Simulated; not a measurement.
# Ag6Te4Rb2, PBE: a self-consistent calculation at fixed positions

Program: an electronic-structure code (development build), plane waves with its own PAW datasets. The cell is a slab in vacuum. It was generated, and needn't be a real material.

## Input

Lengths are in Å, energies in eV and positions fractional. Keys for the starting density, mixing and convergence are left out.

```yaml
crystal:
  lattice:
    - [9.092076, 0.0, 0.0]
    - [3.653514, -8.316997, 0.0]
    - [0.0, 0.0, 14.251801]
  atoms:
    - { symbol: Ag, position: [0.565287, 0.355832, 0.039829] }
    - { symbol: Ag, position: [0.528395, 0.515684, 0.238294] }
    - { symbol: Te, position: [0.843366, 0.899841, 0.300319] }
    - { symbol: Te, position: [0.288677, 0.813151, 0.277619] }
    - { symbol: Te, position: [0.334822, 0.265428, 0.202043] }
    - { symbol: Te, position: [0.709786, 0.563987, 0.079417] }
    - { symbol: Ag, position: [0.632622, 0.015258, 0.146344] }
    - { symbol: Ag, position: [0.445911, 0.806633, 0.121677] }
    - { symbol: Rb, position: [0.972068, 0.178948, 0.166114] }
    - { symbol: Rb, position: [0.078035, 0.681582, 0.094573] }
    - { symbol: Ag, position: [0.363116, 0.177323, 0.01748] }
    - { symbol: Ag, position: [0.689932, 0.684654, 0.258432] }
kpoints:
  mp_grid: { grid: [2, 2, 1], shift: [0.0, 0.5, 0.0] }
magnetization:
  spin_polarized: false
scf:
  occupations: { method: fermi_dirac }
  lower_state_search: "off"
hamiltonian:
  pseudopotentials: { kind: paw }
  xc: pbe
basis:
  ecutwfc: 420
```

## Result

- Free energy: -79996.6711 eV per cell, -6666.3893 eV per atom (its zero depends on the PAW datasets)
- Energy extrapolated to zero smearing: -79996.5707 eV per cell
- Valence electrons: 196
- k-points at the start of the run: 2
- Spin: not polarised

Electrons near each atom are the smooth valence density's integral over a sphere (radii in Å: Ag 1.40, Te 1.40, Rb 1.40). The spheres may overlap, only waves up to 11 Å⁻¹ are summed, and the values aren't ionic charges.

| Atom | Electrons |
|---|---|
| Ag 1 | 17.90 |
| Ag 2 | 18.01 |
| Te 3 | 14.01 |
| Te 4 | 14.06 |
| Te 5 | 14.01 |
| Te 6 | 14.15 |
| Ag 7 | 17.94 |
| Ag 8 | 18.11 |
| Rb 9 | 7.44 |
| Rb 10 | 7.44 |
| Ag 11 | 17.92 |
| Ag 12 | 18.03 |

Long-wave Fourier components of the smooth valence density, as its integral over the cell times exp(-iG·r), in electrons:

| h k l | d, Å | Re | Im |
|---|---|---|---|
| 0 0 1 | 14.252 | 83.5 | -136 |
| 1 0 0 | 8.324 | -73.3 | 17.9 |
| 0 1 0 | 8.317 | -1.24 | 16.6 |
| 1 1 0 | 7.610 | -5.93 | -6.48 |
| 1 0 1 | 7.188 | -27.7 | 45.8 |
| 1 0 -1 | 7.188 | -62.5 | -42.4 |
| 0 1 1 | 7.183 | 24.4 | -22.9 |
| 0 1 -1 | 7.183 | -37.4 | -19.0 |
| 0 0 2 | 7.126 | -36.4 | -67.8 |
| 1 1 1 | 6.713 | -21.0 | -1.77 |
| 1 1 -1 | 6.713 | -1.15 | -0.74 |
| 1 0 2 | 5.413 | 5.94 | 26.2 |
| 1 0 -2 | 5.413 | -5.46 | -46.4 |
| 0 1 2 | 5.411 | -13.3 | -37.9 |

This state isn't known to be the ground state.
